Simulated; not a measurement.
# B8Ni2La3, r2SCAN: a self-consistent calculation at fixed positions

Program: an electronic-structure code (development build), plane waves with its own PAW datasets. The cell is a known structure type with other elements put in, at an estimated volume. It was generated, and needn't be a real material.

## Input

Lengths are in Å, energies in eV and positions fractional. Keys for the starting density, mixing and convergence are left out.

```yaml
crystal:
  lattice:
    - [3.67847, 0.0, 0.0]
    - [1.839235, -11.686369, 0.0]
    - [0.0, 0.0, -3.762755]
  atoms:
    - { symbol: B, position: [0.4077, 0.1846, 0.0] }
    - { symbol: B, position: [0.5923, 0.8154, 0.0] }
    - { symbol: B, position: [0.4534, 0.0932, 0.5] }
    - { symbol: B, position: [0.5466, 0.9068, 0.5] }
    - { symbol: B, position: [0.224, 0.552, 0.0] }
    - { symbol: B, position: [0.776, 0.448, 0.0] }
    - { symbol: Ni, position: [0.1335, 0.733, 0.0] }
    - { symbol: Ni, position: [0.8665, 0.267, 0.0] }
    - { symbol: La, position: [0.0, 0.0, 0.0] }
    - { symbol: B, position: [0.0941, 0.8118, 0.5] }
    - { symbol: B, position: [0.9059, 0.1882, 0.5] }
    - { symbol: La, position: [0.3162, 0.3676, 0.5] }
    - { symbol: La, position: [0.6838, 0.6324, 0.5] }
kpoints:
  mp_grid: { grid: [5, 2, 5], shift: [0.5, 0.0, 0.5] }
magnetization:
  spin_polarized: false
scf:
  occupations: { method: fermi_dirac }
  lower_state_search: "off"
hamiltonian:
  pseudopotentials: { kind: paw }
  xc: r2scan
basis:
  ecutwfc: 500
```

## Result

- Free energy: -31735.2555 eV per cell, -2441.1735 eV per atom (its zero depends on the PAW datasets)
- Energy extrapolated to zero smearing: -31735.1250 eV per cell
- Valence electrons: 93
- k-points at the start of the run: 18
- Spin: not polarised

Electrons near each atom are the smooth valence density's integral over a sphere (radii in Å: B 1.15, Ni 1.38, La 1.40). The spheres may overlap, only waves up to 11 Å⁻¹ are summed, and the values aren't ionic charges.

| Atom | Electrons |
|---|---|
| B 1 | 2.68 |
| B 2 | 2.68 |
| B 3 | 2.60 |
| B 4 | 2.60 |
| B 5 | 2.67 |
| B 6 | 2.67 |
| Ni 7 | 18.43 |
| Ni 8 | 18.43 |
| La 9 | 8.42 |
| B 10 | 2.69 |
| B 11 | 2.69 |
| La 12 | 8.42 |
| La 13 | 8.42 |

Long-wave Fourier components of the smooth valence density, as its integral over the cell times exp(-iG·r), in electrons:

| h k l | d, Å | Re | Im |
|---|---|---|---|
| 0 1 0 | 11.686 | -3.54 | 0.00 |
| 0 2 0 | 5.843 | -26.8 | 0.00 |
| 0 3 0 | 3.896 | 15.2 | 0.00 |
| 0 0 1 | 3.763 | 24.5 | 0.00 |
| 1 0 0 | 3.634 | 18.1 | 0.00 |
| 1 1 0 | 3.634 | 18.1 | 0.00 |
| 0 1 1 | 3.582 | 3.13 | 0.00 |
| 0 1 -1 | 3.582 | 3.13 | 0.00 |
| 1 2 0 | 3.326 | -13.1 | 0.00 |
| 1 -1 0 | 3.326 | -13.1 | 0.00 |
| 0 2 1 | 3.164 | -20.8 | 0.00 |
| 0 2 -1 | 3.164 | -20.8 | 0.00 |
| 0 4 0 | 2.922 | 19.6 | 0.00 |
| 1 3 0 | 2.891 | -14.5 | 0.00 |

This state isn't known to be the ground state.
